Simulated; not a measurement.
# IrCs2F6, LDA with spin-orbit coupling: a self-consistent calculation at fixed positions

Program: an electronic-structure code (development build), plane waves with its own PAW datasets. The cell matches entry 2216660 of the Crystallography Open Database, at 1.037 times its volume per atom.

## Input

Lengths are in Å, energies in eV and positions fractional. Keys for the starting density, mixing and convergence are left out.

```yaml
crystal:
  lattice:
    - [6.318903, 0.0, 0.0]
    - [-3.159451, 5.472333, 0.0]
    - [0.0, 0.0, 5.070023]
  atoms:
    - { symbol: Ir, position: [0.0, 0.0, 0.5] }
    - { symbol: Cs, position: [0.6667, 0.3333, 0.19957] }
    - { symbol: Cs, position: [0.3333, 0.6667, 0.80043] }
    - { symbol: F, position: [0.1497, 0.2995, 0.2862] }
    - { symbol: F, position: [0.7005, 0.8502, 0.2862] }
    - { symbol: F, position: [0.1498, 0.8503, 0.2862] }
    - { symbol: F, position: [0.2995, 0.1497, 0.7138] }
    - { symbol: F, position: [0.8502, 0.7005, 0.7138] }
    - { symbol: F, position: [0.8503, 0.1498, 0.7138] }
kpoints:
  mp_grid: { grid: [4, 4, 4], shift: [0.0, 0.0, 0.0] }
magnetization:
  noncollinear: true
  spin_orbit: true
scf:
  occupations: { method: methfessel_paxton, width: 0.0718 }
hamiltonian:
  pseudopotentials: { kind: paw_fr }
  xc: lda
basis:
  ecutwfc: 420
```

## Result

- Free energy: -27477.8544 eV per cell, -3053.0949 eV per atom (its zero depends on the PAW datasets)
- Energy extrapolated to zero smearing: -27477.8496 eV per cell
- Valence electrons: 77
- k-points at the start of the run: 24
- Spin: spinor wavefunctions, with every site's spin moment under 0.01 μB

Electrons near each atom are the smooth valence density's integral over a sphere (radii in Å: Ir 1.40, Cs 1.40, F 0.96). The spheres may overlap, only waves up to 11 Å⁻¹ are summed, and the values aren't ionic charges.

| Atom | Electrons |
|---|---|
| Ir 1 | 16.36 |
| Cs 2 | 6.67 |
| Cs 3 | 6.67 |
| F 4 | 6.67 |
| F 5 | 6.67 |
| F 6 | 6.67 |
| F 7 | 6.67 |
| F 8 | 6.67 |
| F 9 | 6.67 |

Long-wave Fourier components of the smooth valence density, as its integral over the cell times exp(-iG·r), in electrons:

| h k l | d, Å | Re | Im |
|---|---|---|---|
| 1 0 0 | 5.472 | 19.2 | 0.00 |
| 0 1 0 | 5.472 | 19.2 | 0.00 |
| 1 -1 0 | 5.472 | 19.2 | 0.00 |
| 0 0 1 | 5.070 | -18.6 | 0.00 |
| 0 1 1 | 3.719 | -14.4 | 0.00 |
| 0 1 -1 | 3.719 | -15.8 | 0.00 |
| 1 0 1 | 3.719 | -15.8 | 0.00 |
| 1 0 -1 | 3.719 | -14.4 | 0.00 |
| 1 -1 1 | 3.719 | -14.4 | 0.00 |
| 1 -1 -1 | 3.719 | -15.8 | 0.00 |
| 1 1 0 | 3.159 | 6.65 | -0.01 |
| 2 -1 0 | 3.159 | 6.65 | 0.01 |
| 1 -2 0 | 3.159 | 6.65 | -0.01 |
| 2 0 0 | 2.736 | -8.31 | 0.00 |

A later search on this cell and these settings reached a lower state, so the state above isn't the ground state.
